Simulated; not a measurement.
# Ta2Se6Fe2, PBE: a self-consistent calculation at fixed positions

Program: an electronic-structure code (development build), plane waves with its own PAW datasets. The cell is a known structure type with other elements put in, then strained and with its atoms displaced. It was generated, and needn't be a real material.

## Input

Lengths are in Å, energies in eV and positions fractional. Keys for the starting density, mixing and convergence are left out.

```yaml
crystal:
  lattice:
    - [6.985126, -0.016557, 0.017026]
    - [-0.008103, 3.377909, 0.010274]
    - [-3.062973, 0.033993, 8.850267]
  atoms:
    - { symbol: Ta, position: [0.330209, 0.349549, 0.296773] }
    - { symbol: Ta, position: [0.663557, 0.839009, 0.695141] }
    - { symbol: Se, position: [0.947691, 0.352273, 0.194793] }
    - { symbol: Se, position: [0.059468, 0.867376, 0.81543] }
    - { symbol: Se, position: [0.479869, 0.860633, 0.157195] }
    - { symbol: Se, position: [0.511319, 0.336602, 0.841481] }
    - { symbol: Se, position: [0.719705, 0.373901, 0.491404] }
    - { symbol: Se, position: [0.279731, 0.859385, 0.497163] }
    - { symbol: Fe, position: [0.115395, 0.865485, 0.088765] }
    - { symbol: Fe, position: [0.877303, 0.362335, 0.908174] }
kpoints:
  mp_grid: { grid: [3, 5, 2], shift: [0.0, 0.5, 0.5] }
magnetization:
  spin_polarized: false
scf:
  occupations: { method: fermi_dirac }
  lower_state_search: "off"
hamiltonian:
  pseudopotentials: { kind: paw }
  xc: pbe
basis:
  ecutwfc: 420
```

## Result

- Free energy: -61645.1364 eV per cell, -6164.5136 eV per atom (its zero depends on the PAW datasets)
- Energy extrapolated to zero smearing: -61644.9945 eV per cell
- Valence electrons: 154
- k-points at the start of the run: 15
- Spin: not polarised

Electrons near each atom are the smooth valence density's integral over a sphere (radii in Å: Ta 1.40, Se 1.40, Fe 1.40). The spheres may overlap, only waves up to 11 Å⁻¹ are summed, and the values aren't ionic charges.

| Atom | Electrons |
|---|---|
| Ta 1 | 11.36 |
| Ta 2 | 11.23 |
| Se 3 | 15.09 |
| Se 4 | 15.08 |
| Se 5 | 15.14 |
| Se 6 | 15.08 |
| Se 7 | 15.06 |
| Se 8 | 15.09 |
| Fe 9 | 16.01 |
| Fe 10 | 15.95 |

Long-wave Fourier components of the smooth valence density, as its integral over the cell times exp(-iG·r), in electrons:

| h k l | d, Å | Re | Im |
|---|---|---|---|
| 0 0 1 | 8.858 | 15.8 | -1.33 |
| 1 0 0 | 6.606 | 3.46 | -1.16 |
| 1 0 -1 | 6.381 | 42.6 | -0.21 |
| 1 0 1 | 4.625 | 0.71 | -1.62 |
| 0 0 2 | 4.429 | -6.58 | 2.49 |
| 1 0 -2 | 4.398 | 7.85 | -0.30 |
| 2 0 -1 | 3.488 | 28.2 | 0.20 |
| 0 1 0 | 3.378 | 1.25 | -0.91 |
| 2 0 0 | 3.303 | 13.2 | 0.18 |
| 1 0 2 | 3.226 | -2.53 | 1.36 |
| 2 0 -2 | 3.191 | -21.7 | 0.84 |
| 0 1 1 | 3.163 | 0.06 | 0.34 |
| 0 1 -1 | 3.150 | 4.80 | -2.90 |
| 1 0 -3 | 3.096 | 10.5 | -0.55 |

This state isn't known to be the ground state.
